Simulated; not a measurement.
# EuGe2Ni2, r2SCAN +U: a self-consistent calculation at fixed positions

Program: an electronic-structure code (development build), plane waves with its own PAW datasets. The cell is a known structure type with other elements put in, then strained and with its atoms displaced. It was generated, and needn't be a real material.

## Input

Lengths are in Å, energies in eV and positions fractional. Keys for the starting density, mixing and convergence are left out.

```yaml
crystal:
  lattice:
    - [0.022262, 4.161105, -0.003571]
    - [4.117797, 0.022262, -0.056979]
    - [2.140715, 2.096114, -5.081438]
  atoms:
    - { symbol: Eu, position: [0.030002, 0.976299, 0.99767] }
    - { symbol: Ge, position: [0.391812, 0.334591, 0.264122] }
    - { symbol: Ge, position: [0.647138, 0.618669, 0.758363] }
    - { symbol: Ni, position: [0.738823, 0.28923, 0.482655] }
    - { symbol: Ni, position: [0.219371, 0.759691, 0.501252] }
kpoints:
  mp_grid: { grid: [5, 5, 4], shift: [0.5, 0.0, 0.5] }
magnetization:
  spin_polarized: false
scf:
  occupations: { method: gaussian, width: 0.1265 }
hamiltonian:
  pseudopotentials: { kind: paw }
  xc: r2scan
  hubbard:
    projectors: all-electron-ortho-atomic
    sites: [{ species: Ni, l: d, u_eff: 4.25 }]
basis:
  ecutwfc: 500
```

## Result

- Free energy: -29067.9284 eV per cell, -5813.5857 eV per atom (its zero depends on the PAW datasets)
- Energy extrapolated to zero smearing: -29067.9090 eV per cell
- Valence electrons: 81
- k-points at the start of the run: 50
- Spin: not polarised

Electrons near each atom are the smooth valence density's integral over a sphere (radii in Å: Eu 1.40, Ge 1.40, Ni 1.38). The spheres may overlap, only waves up to 11 Å⁻¹ are summed, and the values aren't ionic charges.

| Atom | Electrons |
|---|---|
| Eu 1 | 14.69 |
| Ge 2 | 13.35 |
| Ge 3 | 13.21 |
| Ni 4 | 17.87 |
| Ni 5 | 17.93 |

Eigenvalues of the Hubbard occupation matrices (for one spin):

- Ni 4 3d: 0.89 0.90 0.90 0.91 0.92
- Ni 5 3d: 0.88 0.89 0.91 0.92 0.92

Long-wave Fourier components of the smooth valence density, as its integral over the cell times exp(-iG·r), in electrons:

| h k l | d, Å | Re | Im |
|---|---|---|---|
| 0 0 1 | 5.050 | -19.5 | -1.42 |
| 0 1 1 | 3.849 | -4.34 | 0.51 |
| 1 0 1 | 3.849 | -3.88 | 0.94 |
| 1 0 0 | 3.845 | -1.93 | -0.07 |
| 0 1 0 | 3.775 | -4.97 | 0.15 |
| 1 1 1 | 2.942 | 1.28 | -1.89 |
| 1 -1 0 | 2.911 | 1.04 | -15.8 |
| 0 1 2 | 2.642 | 20.7 | 1.55 |
| 1 0 2 | 2.619 | 19.2 | -5.03 |
| 1 0 -1 | 2.615 | 18.1 | -2.62 |
| 0 1 -1 | 2.571 | 25.4 | 3.34 |
| 1 1 2 | 2.566 | 34.8 | 1.74 |
| 1 -1 -1 | 2.542 | 33.2 | 2.86 |
| 0 0 2 | 2.525 | 15.4 | 5.22 |

This state isn't known to be the ground state.
